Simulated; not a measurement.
# SmP, PBE: a self-consistent calculation at fixed positions

Program: an electronic-structure code (development build), plane waves with its own PAW datasets. The cell is a known structure type with other elements put in, at an estimated volume. It was generated, and needn't be a real material.

## Input

Lengths are in Å, energies in eV and positions fractional. Keys for the starting density, mixing and convergence are left out.

```yaml
crystal:
  lattice:
    - [0.0, 2.966184, 2.966184]
    - [2.966184, 0.0, 2.966184]
    - [2.966184, 2.966184, 0.0]
  atoms:
    - { symbol: Sm, position: [0.0, 0.0, 0.0] }
    - { symbol: P, position: [0.5, 0.5, 0.5] }
kpoints:
  mp_grid: { grid: [5, 5, 5], shift: [0.0, 0.0, 0.0] }
magnetization:
  spin_polarized: false
scf:
  occupations: { method: cold, width: 0.0115 }
  lower_state_search: "off"
hamiltonian:
  pseudopotentials: { kind: paw }
  xc: pbe
basis:
  ecutwfc: 420
```

## Result

- Free energy: -8998.1135 eV per cell, -4499.0567 eV per atom (its zero depends on the PAW datasets)
- Energy extrapolated to zero smearing: -8998.1136 eV per cell
- Valence electrons: 21
- k-points at the start of the run: 10
- Spin: not polarised

Electrons near each atom are the smooth valence density's integral over a sphere (radii in Å: Sm 1.40, P 1.39). The spheres may overlap, only waves up to 11 Å⁻¹ are summed, and the values aren't ionic charges.

| Atom | Electrons |
|---|---|
| Sm 1 | 13.62 |
| P 2 | 4.47 |

Long-wave Fourier components of the smooth valence density, as its integral over the cell times exp(-iG·r), in electrons:

| h k l | d, Å | Re | Im |
|---|---|---|---|
| 0 0 1 | 3.425 | 7.34 | 0.00 |
| 0 1 0 | 3.425 | 7.34 | 0.00 |
| 1 0 0 | 3.425 | 7.34 | 0.00 |
| 1 1 1 | 3.425 | 7.34 | 0.00 |
| 0 1 1 | 2.966 | 10.3 | 0.00 |
| 1 0 1 | 2.966 | 10.3 | 0.00 |
| 1 1 0 | 2.966 | 10.3 | 0.00 |
| 0 1 -1 | 2.097 | 5.95 | 0.00 |
| 1 0 -1 | 2.097 | 5.95 | 0.00 |
| 1 1 2 | 2.097 | 5.95 | 0.00 |
| 1 2 1 | 2.097 | 5.95 | 0.00 |
| 1 -1 0 | 2.097 | 5.95 | 0.00 |
| 2 1 1 | 2.097 | 5.95 | 0.00 |
| 0 1 2 | 1.789 | 4.12 | 0.00 |

A later search on this cell and these settings reached a state 23 meV per atom lower, so the state above isn't the ground state.
